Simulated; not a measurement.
# RhLiCl2, r2SCAN0: a self-consistent calculation at fixed positions

Program: an electronic-structure code (development build), plane waves with its own PAW datasets. The cell is a known structure type with other elements put in, then strained and with its atoms displaced. It was generated, and needn't be a real material.

## Input

Lengths are in Å, energies in eV and positions fractional. Keys for the starting density, mixing and convergence are left out.

```yaml
crystal:
  lattice:
    - [3.641516, 0.03061, -0.010405]
    - [-1.794249, 3.214077, -0.008666]
    - [-1.828344, 1.035879, 5.789879]
  atoms:
    - { symbol: Rh, position: [0.088781, 0.107425, 0.042104], spin: 1.0 }
    - { symbol: Li, position: [0.510887, 0.517245, 0.469639] }
    - { symbol: Cl, position: [0.316379, 0.696739, 0.793924] }
    - { symbol: Cl, position: [0.838, 0.27503, 0.303977] }
kpoints:
  mp_grid: { grid: [4, 3, 2], shift: [0, 0, 0] }
magnetization:
  spin_polarized: true
scf:
  occupations: { method: fermi_dirac }
hamiltonian:
  pseudopotentials: { kind: paw }
  xc: r2scan0
basis:
  ecutwfc: 500
```

## Result

The hybrid ran on the mesh above. Its free energy and density were then corrected to a 6×6×3 mesh, by adding the change that an r2SCAN run showed between the two meshes.

- Free energy: -8789.5919 eV per cell, -2197.3980 eV per atom (its zero depends on the PAW datasets)
- Valence electrons: 34
- k-points at the start of the run: 14
- Spin: collinear
- Total spin moment of the cell: about 2.0 μB

Electrons near each atom are the smooth valence density's integral over a sphere (radii in Å: Rh 1.40, Li 1.40, Cl 1.28). The spheres may overlap, only waves up to 11 Å⁻¹ are summed, and the values aren't ionic charges. The spin moments are the program's own, from other spheres that don't overlap.

| Atom | Electrons | Spin moment, μB |
|---|---|---|
| Rh 1 | 16.15 | 1.42 |
| Li 2 | 2.89 | 0.01 |
| Cl 3 | 6.42 | 0.10 |
| Cl 4 | 6.40 | 0.09 |

Long-wave Fourier components of the smooth valence density, as its integral over the cell times exp(-iG·r), in electrons:

| h k l | d, Å | Re | Im |
|---|---|---|---|
| 0 0 1 | 5.789 | 11.6 | -4.17 |
| 0 1 0 | 3.179 | 5.03 | -6.98 |
| 1 0 0 | 3.137 | 8.05 | -6.04 |
| 1 -1 -1 | 3.099 | 9.87 | 3.98 |
| 0 1 1 | 3.018 | 1.47 | -7.10 |
| 1 0 -1 | 3.007 | 5.12 | -2.34 |
| 1 -1 0 | 2.960 | 6.65 | 5.08 |
| 0 0 2 | 2.894 | 5.24 | -0.73 |
| 0 1 -1 | 2.602 | 15.3 | -2.21 |
| 1 0 1 | 2.562 | 11.7 | -10.4 |
| 1 -1 -2 | 2.550 | 14.1 | 5.27 |
| 1 0 -2 | 2.362 | 7.11 | 0.47 |
| 0 1 2 | 2.355 | 2.68 | -9.10 |
| 1 -1 1 | 2.332 | 6.34 | -1.12 |

This state isn't known to be the ground state.
